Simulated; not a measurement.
# As3Sn4, r2SCAN: a self-consistent calculation at fixed positions

Program: an electronic-structure code (development build), plane waves with its own PAW datasets. The cell is a crystal's, with a point defect. It was generated, and needn't be a real material.

## Input

Lengths are in Å, energies in eV and positions fractional. Keys for the starting density, mixing and convergence are left out.

```yaml
crystal:
  lattice:
    - [0.790093, -4.012739, 0.006784]
    - [-0.025602, 2.065479, -3.656693]
    - [12.351894, -0.308689, -0.092659]
  atoms:
    - { symbol: As, position: [0.959855, 0.014196, 0.014148] }
    - { symbol: Sn, position: [0.701332, 0.880388, 0.434123] }
    - { symbol: As, position: [0.276731, 0.223994, 0.561615] }
    - { symbol: Sn, position: [0.463665, 0.643374, 0.85885] }
    - { symbol: Sn, position: [0.564512, 0.232033, 0.138979] }
    - { symbol: Sn, position: [0.133454, 0.519287, 0.264046] }
    - { symbol: As, position: [0.845281, 0.435567, 0.705049] }
kpoints:
  mp_grid: { grid: [5, 5, 2], shift: [0.5, 0.0, 0.5] }
magnetization:
  spin_polarized: false
scf:
  occupations: { method: fermi_dirac, width: 0.025 }
  lower_state_search: "off"
hamiltonian:
  pseudopotentials: { kind: paw }
  xc: r2scan
basis:
  ecutwfc: 500
```

## Result

- Free energy: -38746.4683 eV per cell, -5535.2098 eV per atom (its zero depends on the PAW datasets)
- Energy extrapolated to zero smearing: -38746.4654 eV per cell
- Valence electrons: 101
- k-points at the start of the run: 25
- Spin: not polarised

Electrons near each atom are the smooth valence density's integral over a sphere (radii in Å: As 1.40, Sn 1.40). The spheres may overlap, only waves up to 11 Å⁻¹ are summed, and the values aren't ionic charges.

| Atom | Electrons |
|---|---|
| As 1 | 14.06 |
| Sn 2 | 12.17 |
| As 3 | 13.86 |
| Sn 4 | 12.10 |
| Sn 5 | 12.38 |
| Sn 6 | 12.31 |
| As 7 | 13.85 |

Long-wave Fourier components of the smooth valence density, as its integral over the cell times exp(-iG·r), in electrons:

| h k l | d, Å | Re | Im |
|---|---|---|---|
| 0 0 1 | 11.987 | 0.58 | -0.45 |
| 0 0 2 | 5.994 | 3.23 | -8.07 |
| 0 0 3 | 3.996 | -2.63 | -0.30 |
| 0 1 0 | 3.650 | -4.49 | -10.9 |
| 0 1 1 | 3.604 | 3.03 | -5.78 |
| 1 0 1 | 3.572 | -1.78 | 2.70 |
| 1 -1 0 | 3.535 | 7.90 | 8.85 |
| 1 -1 1 | 3.527 | 4.05 | 6.59 |
| 1 0 0 | 3.470 | 1.09 | 4.43 |
| 0 1 -1 | 3.390 | 4.55 | 11.7 |
| 1 0 2 | 3.379 | -2.45 | -5.52 |
| 0 1 2 | 3.282 | 4.17 | -2.70 |
| 1 -1 -1 | 3.268 | -4.15 | -4.78 |
| 1 -1 2 | 3.251 | 6.77 | 10.8 |

This state isn't known to be the ground state.
